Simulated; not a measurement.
# MoN, PBE +U: a self-consistent calculation at fixed positions

Program: an electronic-structure code (development build), plane waves with its own PAW datasets. The cell is a known structure type with other elements put in, at an estimated volume. It was generated, and needn't be a real material.

## Input

Lengths are in Å, energies in eV and positions fractional. Keys for the starting density, mixing and convergence are left out.

```yaml
crystal:
  lattice:
    - [0.0, 2.19794114, 2.19794114]
    - [2.19794114, 0.0, 2.19794114]
    - [2.19794114, 2.19794114, 0.0]
  atoms:
    - { symbol: Mo, position: [0.0, 0.0, 0.0], spin: 3.0 }
    - { symbol: "N", position: [0.5, 0.5, 0.5] }
kpoints:
  mp_grid: { grid: [7, 7, 7], shift: [0.0, 0.0, 0.0] }
magnetization:
  spin_polarized: true
scf:
  occupations: { method: gaussian, width: 0.042 }
hamiltonian:
  pseudopotentials: { kind: paw }
  xc: pbe
  hubbard:
    projectors: all-electron-ortho-atomic
    sites: [{ species: Mo, l: d, u_eff: 2.7 }]
basis:
  ecutwfc: 420
```

## Result

- Free energy: -5336.8406 eV per cell, -2668.4203 eV per atom (its zero depends on the PAW datasets)
- Energy extrapolated to zero smearing: -5336.8401 eV per cell
- Valence electrons: 19
- k-points at the start of the run: 20
- Spin: collinear
- Total spin moment of the cell: about 0.9 μB

Electrons near each atom are the smooth valence density's integral over a sphere (radii in Å: Mo 1.40, N 1.02). The spheres may overlap, only waves up to 11 Å⁻¹ are summed, and the values aren't ionic charges. The spin moments are the program's own, from other spheres that don't overlap.

| Atom | Electrons | Spin moment, μB |
|---|---|---|
| Mo 1 | 12.88 | 0.65 |
| N 2 | 5.01 | -0.02 |

Eigenvalues of the Hubbard occupation matrices (spin up; spin down):

- Mo 1 4d: 0.38 0.38 0.72 0.72 0.72; 0.31 0.31 0.45 0.45 0.45

Long-wave Fourier components of the smooth valence density, as the integral over the cell of the density times exp(-iG·r), in electrons:

| h k l | d, Å | Re | Im |
|---|---|---|---|
| 0 0 1 | 2.538 | 3.44 | 0.00 |
| 0 1 0 | 2.538 | 3.44 | 0.00 |
| 1 0 0 | 2.538 | 3.44 | 0.00 |
| 1 1 1 | 2.538 | 3.44 | 0.00 |
| 0 1 1 | 2.198 | 7.51 | 0.00 |
| 1 0 1 | 2.198 | 7.51 | 0.00 |
| 1 1 0 | 2.198 | 7.51 | 0.00 |
| 0 1 -1 | 1.554 | 3.62 | 0.00 |
| 1 0 -1 | 1.554 | 3.62 | 0.00 |
| 1 1 2 | 1.554 | 3.62 | 0.00 |
| 1 2 1 | 1.554 | 3.62 | 0.00 |
| 1 -1 0 | 1.554 | 3.62 | 0.00 |
| 2 1 1 | 1.554 | 3.62 | 0.00 |
| 0 1 2 | 1.325 | 0.74 | 0.00 |

This state isn't known to be the ground state.
